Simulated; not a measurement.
# TaN, PBE: a self-consistent calculation at fixed positions

Program: an electronic-structure code (development build), plane waves with its own PAW datasets. The cell is a known structure type with other elements put in, then strained and with its atoms displaced. It was generated, and needn't be a real material.

## Input

Lengths are in Å, energies in eV and positions fractional. Keys for the starting density, mixing and convergence are left out.

```yaml
crystal:
  lattice:
    - [0.012477, 2.157772, 2.173593]
    - [2.15251, -0.002272, 2.188342]
    - [2.151344, 2.171356, -0.001106]
  atoms:
    - { symbol: Ta, position: [0.456547, 0.56191, 0.486366] }
    - { symbol: "N", position: [0.030353, 0.012507, 0.993184] }
kpoints:
  mp_grid: { grid: [7, 7, 7], shift: [0.0, 0.0, 0.5] }
magnetization:
  spin_polarized: false
scf:
  occupations: { method: fermi_dirac }
  lower_state_search: "off"
hamiltonian:
  pseudopotentials: { kind: paw }
  xc: pbe
basis:
  ecutwfc: 420
```

## Result

- Free energy: -10317.6023 eV per cell, -5158.8012 eV per atom (its zero depends on the PAW datasets)
- Energy extrapolated to zero smearing: -10317.5886 eV per cell
- Valence electrons: 18
- k-points at the start of the run: 172
- Spin: not polarised

Electrons near each atom are the smooth valence density's integral over a sphere (radii in Å: Ta 1.40, N 1.02). The spheres may overlap, only waves up to 11 Å⁻¹ are summed, and the values aren't ionic charges.

| Atom | Electrons |
|---|---|
| Ta 1 | 11.92 |
| N 2 | 5.25 |

Long-wave Fourier components of the smooth valence density, as its integral over the cell times exp(-iG·r), in electrons:

| h k l | d, Å | Re | Im |
|---|---|---|---|
| 0 1 0 | 2.506 | -1.92 | 1.77 |
| 0 0 1 | 2.504 | -2.28 | -0.32 |
| 1 1 1 | 2.503 | -2.37 | -0.51 |
| 1 0 0 | 2.483 | -2.12 | -1.96 |
| 1 1 0 | 2.181 | 6.43 | -1.12 |
| 1 0 1 | 2.166 | 6.14 | 1.07 |
| 0 1 1 | 2.146 | 6.15 | -1.27 |
| 0 1 -1 | 1.542 | 2.70 | -0.90 |
| 1 2 1 | 1.535 | 2.66 | -1.03 |
| 2 1 1 | 1.531 | 2.67 | -0.11 |
| 1 1 2 | 1.528 | 2.76 | -0.13 |
| 1 0 -1 | 1.525 | 2.73 | 0.02 |
| 1 -1 0 | 1.520 | 2.40 | 0.82 |
| 1 2 0 | 1.317 | -0.10 | 0.21 |

This state isn't known to be the ground state.
